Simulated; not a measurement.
# Tl2Cl8Ba2, r2SCAN: a self-consistent calculation at fixed positions

Program: an electronic-structure code (development build), plane waves with its own PAW datasets. The cell is a known structure type with other elements put in, at an estimated volume, with no exact symmetry. It was generated, and needn't be a real material.

## Input

Lengths are in Å, energies in eV and positions fractional. Keys for the starting density, mixing and convergence are left out.

```yaml
crystal:
  lattice:
    - [0.04227143, 6.88642887, -0.08427995]
    - [6.99092288, 0.04227143, -0.29535047]
    - [3.84500996, 3.55806455, -7.65718639]
  atoms:
    - { symbol: Tl, position: [0.371341, 0.118683, 0.754913] }
    - { symbol: Tl, position: [0.621262, 0.874636, 0.26133] }
    - { symbol: Cl, position: [0.697687, 0.365239, 0.581065] }
    - { symbol: Cl, position: [0.872623, 0.71519, 0.07973] }
    - { symbol: Cl, position: [0.220311, 0.046647, 0.577598] }
    - { symbol: Cl, position: [0.549395, 0.219365, 0.070243] }
    - { symbol: Cl, position: [0.283657, 0.636707, 0.415289] }
    - { symbol: Cl, position: [0.122309, 0.282717, 0.915512] }
    - { symbol: Cl, position: [0.793041, 0.958135, 0.417764] }
    - { symbol: Cl, position: [0.449112, 0.794068, 0.920378] }
    - { symbol: Ba, position: [0.874075, 0.632164, 0.73902] }
    - { symbol: Ba, position: [0.129389, 0.368883, 0.238728] }
kpoints:
  mp_grid: { grid: [3, 3, 3], shift: [0.0, 0.0, 0.0] }
magnetization:
  spin_polarized: false
scf:
  occupations: { method: cold, width: 0.0208 }
  lower_state_search: "off"
hamiltonian:
  pseudopotentials: { kind: paw }
  xc: r2scan
basis:
  ecutwfc: 500
```

## Result

- Free energy: -43533.6396 eV per cell, -3627.8033 eV per atom (its zero depends on the PAW datasets)
- Energy extrapolated to zero smearing: -43533.6396 eV per cell
- Valence electrons: 102
- k-points at the start of the run: 14
- Spin: not polarised

Electrons near each atom are the smooth valence density's integral over a sphere (radii in Å: Tl 1.40, Cl 1.28, Ba 1.40). The spheres may overlap, only waves up to 11 Å⁻¹ are summed, and the values aren't ionic charges.

| Atom | Electrons |
|---|---|
| Tl 1 | 11.52 |
| Tl 2 | 11.49 |
| Cl 3 | 6.31 |
| Cl 4 | 6.25 |
| Cl 5 | 6.26 |
| Cl 6 | 6.30 |
| Cl 7 | 6.31 |
| Cl 8 | 6.26 |
| Cl 9 | 6.30 |
| Cl 10 | 6.34 |
| Ba 11 | 7.30 |
| Ba 12 | 7.30 |

Long-wave Fourier components of the smooth valence density, as its integral over the cell times exp(-iG·r), in electrons:

| h k l | d, Å | Re | Im |
|---|---|---|---|
| 0 0 1 | 7.445 | -0.22 | 0.13 |
| 0 1 1 | 6.532 | 7.64 | -1.06 |
| 1 0 1 | 6.307 | 8.64 | -1.18 |
| 1 0 0 | 6.192 | -8.56 | -0.61 |
| 0 1 0 | 6.115 | 9.68 | 0.16 |
| 1 1 1 | 4.925 | 0.65 | -0.81 |
| 1 -1 0 | 4.873 | -0.08 | -0.73 |
| 1 1 2 | 4.263 | 30.0 | 0.94 |
| 0 1 2 | 4.218 | -12.4 | 2.11 |
| 1 -1 -1 | 4.160 | -28.3 | 0.09 |
| 1 0 2 | 4.073 | 11.2 | -1.04 |
| 1 -1 1 | 3.999 | 28.5 | -0.28 |
| 1 0 -1 | 3.981 | -11.3 | -0.58 |
| 1 1 0 | 3.968 | -26.6 | -0.24 |

This state isn't known to be the ground state.
